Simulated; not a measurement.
# Cr2O4H2AgCo3N, a composed functional: a self-consistent calculation at fixed positions

Program: an electronic-structure code (development build), plane waves with its own PAW datasets. The cell is a stack of two films. It was generated, and needn't be a real material.

## Input

Lengths are in Å, energies in eV and positions fractional. Keys for the starting density, mixing and convergence are left out.

```yaml
crystal:
  lattice:
    - [3.421655, 0.000262, 0.000205]
    - [-0.000314, -4.105064, -3.3e-05]
    - [0.000542, 7.3e-05, 9.062462]
  atoms:
    - { symbol: Cr, position: [0.697954, 0.386435, 0.302715] }
    - { symbol: Cr, position: [0.252068, 0.872565, 0.035594] }
    - { symbol: O, position: [0.75629, 0.642706, 0.482171] }
    - { symbol: O, position: [0.205498, 0.675348, 0.227272] }
    - { symbol: O, position: [0.700564, 0.108808, 0.127264] }
    - { symbol: O, position: [0.246041, 0.160114, 0.367075] }
    - { symbol: H, position: [0.732991, 0.340888, 0.04813] }
    - { symbol: H, position: [0.214282, 0.926935, 0.283235] }
    - { symbol: Ag, position: [0.037061, 0.105048, 0.642893] }
    - { symbol: Co, position: [0.046865, 0.624935, 0.856677] }
    - { symbol: Co, position: [0.557767, 0.643188, 0.636635] }
    - { symbol: Co, position: [0.507581, 0.114802, 0.857755] }
    - { symbol: "N", position: [0.575102, 0.613186, 0.844122] }
kpoints:
  mp_grid: { grid: [5, 5, 2], shift: [0.0, 0.5, 0.0] }
magnetization:
  spin_polarized: false
scf:
  occupations: { method: fermi_dirac }
  lower_state_search: "off"
hamiltonian:
  pseudopotentials: { kind: paw }
  xc: { exchange: rpw86, correlation: lda }
basis:
  ecutwfc: 420
```

## Result

- Free energy: -32832.0119 eV per cell, -2525.5394 eV per atom (its zero depends on the PAW datasets)
- Energy extrapolated to zero smearing: -32831.7577 eV per cell
- Valence electrons: 129
- k-points at the start of the run: 26
- Spin: not polarised

Electrons near each atom are the smooth valence density's integral over a sphere (radii in Å: Cr 1.40, O 0.95, H 0.66, Ag 1.40, Co 1.39, N 1.02). The spheres may overlap, only waves up to 11 Å⁻¹ are summed, and the values aren't ionic charges.

| Atom | Electrons |
|---|---|
| Cr 1 | 13.75 |
| Cr 2 | 14.21 |
| O 3 | 5.84 |
| O 4 | 5.81 |
| O 5 | 5.77 |
| O 6 | 5.72 |
| H 7 | 0.68 |
| H 8 | 0.90 |
| Ag 9 | 18.21 |
| Co 10 | 18.44 |
| Co 11 | 18.17 |
| Co 12 | 17.11 |
| N 13 | 5.38 |

Long-wave Fourier components of the smooth valence density, as its integral over the cell times exp(-iG·r), in electrons:

| h k l | d, Å | Re | Im |
|---|---|---|---|
| 0 0 1 | 9.062 | 5.57 | 24.5 |
| 0 0 2 | 4.531 | -13.0 | 4.57 |
| 0 1 0 | 4.105 | 1.50 | 6.72 |
| 0 1 -1 | 3.739 | 19.4 | 2.94 |
| 0 1 1 | 3.739 | 1.13 | 10.4 |
| 1 0 0 | 3.422 | -6.02 | -0.88 |
| 1 0 1 | 3.201 | -0.48 | -12.6 |
| 1 0 -1 | 3.201 | -4.39 | -13.5 |
| 0 1 -2 | 3.042 | 2.34 | 21.3 |
| 0 1 2 | 3.042 | 16.8 | -2.13 |
| 0 0 3 | 3.021 | 6.28 | 20.2 |
| 1 0 2 | 2.731 | 1.97 | -8.97 |
| 1 0 -2 | 2.730 | 0.24 | -1.68 |
| 1 -1 0 | 2.628 | -6.99 | -17.8 |

This state isn't known to be the ground state.
